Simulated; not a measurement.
# Ca2Sn2O6, r2SCAN: a self-consistent calculation at fixed positions

Program: an electronic-structure code (development build), plane waves with its own PAW datasets. The cell is a slab in vacuum. It was generated, and needn't be a real material.

## Input

Lengths are in Å, energies in eV and positions fractional. Keys for the starting density, mixing and convergence are left out.

```yaml
crystal:
  lattice:
    - [6.097046, 0.0, 0.0]
    - [-2.274018, -4.675286, 0.0]
    - [0.0, 0.0, 20.9766552]
  atoms:
    - { symbol: Ca, position: [0.895448, 0.644218, 0.55342252] }
    - { symbol: Ca, position: [0.889086, 0.647167, 0.40521236] }
    - { symbol: Sn, position: [0.292848, 0.34976, 0.50710995] }
    - { symbol: Sn, position: [0.468488, 0.920779, 0.44712929] }
    - { symbol: O, position: [0.405955, 0.293826, 0.59478764] }
    - { symbol: O, position: [0.555823, 0.741813, 0.51580953] }
    - { symbol: O, position: [0.646595, 0.361914, 0.47254166] }
    - { symbol: O, position: [0.058107, 0.325276, 0.57507976] }
    - { symbol: O, position: [0.232778, 0.517001, 0.44262613] }
    - { symbol: O, position: [0.18428, 0.988291, 0.47996472] }
kpoints:
  mp_grid: { grid: [4, 4, 1], shift: [0.0, 0.0, 0.0] }
magnetization:
  spin_polarized: false
scf:
  occupations: { method: fermi_dirac }
  lower_state_search: "off"
hamiltonian:
  pseudopotentials: { kind: paw }
  xc: r2scan
efield:
  axis: 3
  dipole_correction: true
basis:
  ecutwfc: 500
```

## Result

- Free energy: -19128.4886 eV per cell, -1912.8489 eV per atom (its zero depends on the PAW datasets)
- Energy extrapolated to zero smearing: -19128.3906 eV per cell
- Valence electrons: 84
- k-points at the start of the run: 10
- Spin: not polarised

Electrons near each atom are the smooth valence density's integral over a sphere (radii in Å: Ca 1.40, Sn 1.40, O 0.95). The spheres may overlap, only waves up to 11 Å⁻¹ are summed, and the values aren't ionic charges.

| Atom | Electrons |
|---|---|
| Ca 1 | 8.40 |
| Ca 2 | 8.49 |
| Sn 3 | 13.96 |
| Sn 4 | 12.85 |
| O 5 | 5.42 |
| O 6 | 5.83 |
| O 7 | 5.75 |
| O 8 | 5.54 |
| O 9 | 5.98 |
| O 10 | 5.93 |

Long-wave Fourier components of the smooth valence density, as its integral over the cell times exp(-iG·r), in electrons:

| h k l | d, Å | Re | Im |
|---|---|---|---|
| 0 0 1 | 20.977 | -77.9 | -3.23 |
| 0 0 2 | 10.488 | 61.5 | 5.68 |
| 0 0 3 | 6.992 | -39.9 | -7.04 |
| 1 0 0 | 5.483 | -7.49 | -12.8 |
| 1 0 1 | 5.305 | 9.42 | 14.2 |
| 1 0 -1 | 5.305 | 6.19 | 11.0 |
| 0 0 4 | 5.244 | 19.1 | 7.50 |
| 1 0 2 | 4.859 | -10.5 | -15.6 |
| 1 0 -2 | 4.859 | -6.74 | -7.95 |
| 1 -1 0 | 4.720 | 5.07 | -5.72 |
| 0 1 0 | 4.675 | -13.5 | 0.26 |
| 1 -1 1 | 4.605 | -6.42 | 10.8 |
| 1 -1 -1 | 4.605 | -3.56 | -1.73 |
| 0 1 1 | 4.563 | 19.5 | -2.65 |

This state isn't known to be the ground state.
